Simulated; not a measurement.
# CaSb, a composed functional: a self-consistent calculation at fixed positions

Program: an electronic-structure code (development build), plane waves with its own PAW datasets. The cell is a known structure type with other elements put in, at an estimated volume, with no exact symmetry. It was generated, and needn't be a real material.

## Input

Lengths are in Å, energies in eV and positions fractional. Keys for the starting density, mixing and convergence are left out.

```yaml
crystal:
  lattice:
    - [3.47995998, 0.00062861, 0.00117393]
    - [0.00062861, 3.47933534, 0.00230125]
    - [0.00117393, 0.00230125, 3.47705293]
  atoms:
    - { symbol: Ca, position: [0.066605, 0.006795, 0.003746] }
    - { symbol: Sb, position: [0.510173, 0.534842, 0.479717] }
kpoints:
  mp_grid: { grid: [5, 5, 5], shift: [0.5, 0.5, 0.5] }
magnetization:
  spin_polarized: false
scf:
  occupations: { method: fermi_dirac, width: 0.0162 }
  lower_state_search: "off"
hamiltonian:
  pseudopotentials: { kind: paw }
  xc: { exchange: r2scan, correlation: pbe }
basis:
  ecutwfc: 500
```

## Result

- Free energy: -8320.9309 eV per cell, -4160.4654 eV per atom (its zero depends on the PAW datasets)
- Energy extrapolated to zero smearing: -8320.9302 eV per cell
- Valence electrons: 25
- k-points at the start of the run: 63
- Spin: not polarised

Electrons near each atom are the smooth valence density's integral over a sphere (radii in Å: Ca 1.40, Sb 1.40). The spheres may overlap, only waves up to 11 Å⁻¹ are summed, and the values aren't ionic charges.

| Atom | Electrons |
|---|---|
| Ca 1 | 8.75 |
| Sb 2 | 13.42 |

Long-wave Fourier components of the smooth valence density, as its integral over the cell times exp(-iG·r), in electrons:

| h k l | d, Å | Re | Im |
|---|---|---|---|
| 1 0 0 | 3.480 | -4.26 | -1.95 |
| 0 1 0 | 3.479 | -3.49 | 1.92 |
| 0 0 1 | 3.477 | -3.64 | -1.44 |
| 0 1 1 | 2.461 | 12.0 | -0.98 |
| 1 1 0 | 2.461 | 11.3 | -4.13 |
| 1 0 1 | 2.461 | 11.6 | -1.52 |
| 1 -1 0 | 2.460 | 11.6 | -0.56 |
| 1 0 -1 | 2.459 | 11.5 | -3.19 |
| 0 1 -1 | 2.458 | 11.6 | -2.59 |
| 1 1 1 | 2.010 | -2.48 | -0.81 |
| 1 -1 -1 | 2.009 | -2.34 | -1.42 |
| 1 -1 1 | 2.008 | -2.15 | -3.03 |
| 1 1 -1 | 2.007 | -1.99 | 0.76 |
| 2 0 0 | 1.740 | 6.68 | -2.68 |

This state isn't known to be the ground state.
